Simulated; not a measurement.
# La2In2Mn4O2, r2SCAN +U: a self-consistent calculation at fixed positions

Program: an electronic-structure code (development build), plane waves with its own PAW datasets. The cell is a known structure type with other elements put in, at an estimated volume. It was generated, and needn't be a real material.

## Input

Lengths are in Å, energies in eV and positions fractional. Keys for the starting density, mixing and convergence are left out.

```yaml
crystal:
  lattice:
    - [3.928344, 0.0, 0.0]
    - [0.0, 3.911648, 0.0]
    - [0.0, 0.0, 12.206563]
  atoms:
    - { symbol: La, position: [0.25, 0.25, 0.0981] }
    - { symbol: La, position: [0.75, 0.75, 0.9019] }
    - { symbol: In, position: [0.25, 0.25, 0.6077] }
    - { symbol: In, position: [0.75, 0.75, 0.3923] }
    - { symbol: Mn, position: [0.25, 0.25, 0.4118] }
    - { symbol: Mn, position: [0.75, 0.75, 0.5882] }
    - { symbol: Mn, position: [0.25, 0.25, 0.7903] }
    - { symbol: Mn, position: [0.75, 0.75, 0.2097] }
    - { symbol: O, position: [0.75, 0.25, 0.0] }
    - { symbol: O, position: [0.25, 0.75, 0.0] }
kpoints:
  mp_grid: { grid: [5, 5, 2], shift: [0.0, 0.0, 0.5] }
magnetization:
  spin_polarized: false
scf:
  occupations: { method: fermi_dirac, width: 0.1191 }
  lower_state_search: "off"
hamiltonian:
  pseudopotentials: { kind: paw }
  xc: r2scan
  hubbard:
    projectors: all-electron-ortho-atomic
    sites: [{ species: La, l: d, u_eff: 2.32 }]
basis:
  ecutwfc: 500
```

## Result

- Free energy: -40491.0626 eV per cell, -4049.1063 eV per atom (its zero depends on the PAW datasets)
- Energy extrapolated to zero smearing: -40490.4431 eV per cell
- Valence electrons: 120
- k-points at the start of the run: 9
- Spin: not polarised

Electrons near each atom are the smooth valence density's integral over a sphere (radii in Å: La 1.40, In 1.40, Mn 1.40, O 0.95). The spheres may overlap, only waves up to 11 Å⁻¹ are summed, and the values aren't ionic charges.

| Atom | Electrons |
|---|---|
| La 1 | 8.45 |
| La 2 | 8.45 |
| In 3 | 11.89 |
| In 4 | 11.89 |
| Mn 5 | 14.22 |
| Mn 6 | 14.22 |
| Mn 7 | 14.44 |
| Mn 8 | 14.44 |
| O 9 | 5.82 |
| O 10 | 5.82 |

Eigenvalues of the Hubbard occupation matrices (for one spin):

- La 1 5d: 0.13 0.16 0.20 0.21 0.21
- La 2 5d: 0.13 0.16 0.20 0.21 0.21

Long-wave Fourier components of the smooth valence density, as its integral over the cell times exp(-iG·r), in electrons:

| h k l | d, Å | Re | Im |
|---|---|---|---|
| 0 0 1 | 12.207 | -8.57 | 0.00 |
| 0 0 2 | 6.103 | 9.90 | 0.00 |
| 0 0 3 | 4.069 | 1.07 | 0.00 |
| 1 0 1 | 3.740 | 15.3 | 0.00 |
| 1 0 -1 | 3.740 | -15.3 | 0.00 |
| 0 1 1 | 3.725 | 15.3 | 0.00 |
| 0 1 -1 | 3.725 | -15.3 | 0.00 |
| 1 0 2 | 3.303 | 5.26 | 0.00 |
| 1 0 -2 | 3.303 | -5.26 | 0.00 |
| 0 1 2 | 3.293 | 5.29 | 0.00 |
| 0 1 -2 | 3.293 | -5.29 | 0.00 |
| 0 0 4 | 3.052 | -12.0 | 0.00 |
| 1 0 3 | 2.826 | -28.9 | 0.00 |
| 1 0 -3 | 2.826 | 28.9 | 0.00 |

This state isn't known to be the ground state.
